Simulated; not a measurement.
# Rh3V, r2SCAN with spin-orbit coupling: a self-consistent calculation at fixed positions

Program: an electronic-structure code (development build), plane waves with its own PAW datasets. The cell is a known structure type with other elements put in, at an estimated volume. It was generated, and needn't be a real material.

## Input

Lengths are in Å, energies in eV and positions fractional. Keys for the starting density, mixing and convergence are left out.

```yaml
crystal:
  lattice:
    - [3.786186, 0.0, 0.0]
    - [0.0, 3.786186, 0.0]
    - [0.0, 0.0, 3.786186]
  atoms:
    - { symbol: Rh, position: [0.0, 0.5, 0.5] }
    - { symbol: Rh, position: [0.5, 0.0, 0.5] }
    - { symbol: Rh, position: [0.5, 0.5, 0.0] }
    - { symbol: V, position: [0.0, 0.0, 0.0] }
kpoints:
  mp_grid: { grid: [5, 5, 5], shift: [0.5, 0.5, 0.5] }
magnetization:
  noncollinear: true
  spin_orbit: true
scf:
  occupations: { method: gaussian, width: 0.0103 }
hamiltonian:
  pseudopotentials: { kind: paw_fr }
  xc: r2scan
basis:
  ecutwfc: 500
```

## Result

- Free energy: -22143.0553 eV per cell, -5535.7638 eV per atom (its zero depends on the PAW datasets)
- Energy extrapolated to zero smearing: -22143.0550 eV per cell
- Valence electrons: 64
- k-points at the start of the run: 10
- Spin: spinor wavefunctions, with every site's spin moment under 0.01 μB

Electrons near each atom are the smooth valence density's integral over a sphere (radii in Å: Rh 1.40, V 1.40). The spheres may overlap, only waves up to 11 Å⁻¹ are summed, and the values aren't ionic charges.

| Atom | Electrons |
|---|---|
| Rh 1 | 16.53 |
| Rh 2 | 16.53 |
| Rh 3 | 16.53 |
| V 4 | 12.33 |

Long-wave Fourier components of the smooth valence density, as its integral over the cell times exp(-iG·r), in electrons:

| h k l | d, Å | Re | Im |
|---|---|---|---|
| 0 0 1 | 3.786 | -2.99 | 0.00 |
| 0 1 0 | 3.786 | -2.99 | 0.00 |
| 1 0 0 | 3.786 | -2.99 | 0.00 |
| 0 1 1 | 2.677 | -2.08 | 0.00 |
| 0 1 -1 | 2.677 | -2.08 | 0.00 |
| 1 0 1 | 2.677 | -2.08 | 0.00 |
| 1 0 -1 | 2.677 | -2.08 | 0.00 |
| 1 1 0 | 2.677 | -2.08 | 0.00 |
| 1 -1 0 | 2.677 | -2.08 | 0.00 |
| 1 1 1 | 2.186 | 28.8 | 0.00 |
| 1 1 -1 | 2.186 | 28.8 | 0.00 |
| 1 -1 1 | 2.186 | 28.8 | 0.00 |
| 1 -1 -1 | 2.186 | 28.8 | 0.00 |
| 0 0 2 | 1.893 | 23.5 | 0.00 |

This state isn't known to be the ground state.
